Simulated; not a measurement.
# S6Tl6B2, a composed functional: a self-consistent calculation at fixed positions

Program: an electronic-structure code (development build), plane waves with its own PAW datasets. The cell is strained, with displaced atoms. It was generated, and needn't be a real material.

## Input

Lengths are in Å, energies in eV and positions fractional. Keys for the starting density, mixing and convergence are left out.

```yaml
crystal:
  lattice:
    - [5.465741, 0.066634, -0.008317]
    - [0.118714, 9.834499, -0.002371]
    - [-0.959996, -0.013199, 6.769946]
  atoms:
    - { symbol: S, position: [0.679568, 0.259049, 0.432787] }
    - { symbol: S, position: [0.317331, 0.752205, 0.573271] }
    - { symbol: Tl, position: [0.721004, 0.548001, 0.330458] }
    - { symbol: Tl, position: [0.275047, 0.05498, 0.67765] }
    - { symbol: Tl, position: [0.283454, 0.433808, 0.675984] }
    - { symbol: Tl, position: [0.750875, 0.94752, 0.316571] }
    - { symbol: B, position: [0.392445, 0.249274, 0.255464] }
    - { symbol: B, position: [0.606863, 0.750392, 0.728143] }
    - { symbol: S, position: [0.248341, 0.078671, 0.164977] }
    - { symbol: S, position: [0.759496, 0.590571, 0.828024] }
    - { symbol: S, position: [0.766097, 0.909849, 0.850958] }
    - { symbol: S, position: [0.24929, 0.408132, 0.208825] }
    - { symbol: Tl, position: [0.805029, 0.24954, 0.956303] }
    - { symbol: Tl, position: [0.173904, 0.757586, 0.03377] }
kpoints:
  mp_grid: { grid: [4, 2, 3], shift: [0.5, 0.0, 0.5] }
magnetization:
  spin_polarized: false
scf:
  occupations: { method: fermi_dirac }
  lower_state_search: "off"
hamiltonian:
  pseudopotentials: { kind: paw }
  xc: { exchange: r2scan, correlation: pbe }
basis:
  ecutwfc: 500
```

## Result

- Free energy: -74495.6706 eV per cell, -5321.1193 eV per atom (its zero depends on the PAW datasets)
- Energy extrapolated to zero smearing: -74495.6705 eV per cell
- Valence electrons: 120
- k-points at the start of the run: 12
- Spin: not polarised

Electrons near each atom are the smooth valence density's integral over a sphere (radii in Å: S 1.32, Tl 1.40, B 1.15). The spheres may overlap, only waves up to 11 Å⁻¹ are summed, and the values aren't ionic charges.

| Atom | Electrons |
|---|---|
| S 1 | 5.45 |
| S 2 | 5.50 |
| Tl 3 | 11.16 |
| Tl 4 | 11.14 |
| Tl 5 | 11.13 |
| Tl 6 | 11.14 |
| B 7 | 3.23 |
| B 8 | 3.15 |
| S 9 | 5.38 |
| S 10 | 5.45 |
| S 11 | 5.40 |
| S 12 | 5.57 |
| Tl 13 | 11.12 |
| Tl 14 | 11.17 |

Long-wave Fourier components of the smooth valence density, as the integral over the cell of the density times exp(-iG·r), in electrons:

| h k l | d, Å | Re | Im |
|---|---|---|---|
| 0 1 0 | 9.832 | 0.84 | -1.13 |
| 0 0 1 | 6.769 | 1.46 | 0.13 |
| 0 1 -1 | 5.576 | 2.77 | 1.56 |
| 0 1 1 | 5.574 | 3.41 | 1.51 |
| 1 0 0 | 5.409 | -4.01 | 0.64 |
| 0 2 0 | 4.916 | 5.46 | 3.26 |
| 1 1 0 | 4.788 | 3.50 | 1.25 |
| 1 -1 0 | 4.692 | 1.75 | -3.53 |
| 1 0 -1 | 4.552 | -1.62 | 2.52 |
| 1 1 -1 | 4.164 | 5.40 | 2.17 |
| 1 -1 -1 | 4.099 | -8.85 | 0.10 |
| 0 2 -1 | 3.978 | -19.6 | 2.22 |
| 0 2 1 | 3.977 | -17.5 | -2.75 |
| 1 0 1 | 3.961 | 26.8 | 0.04 |

This state isn't known to be the ground state.
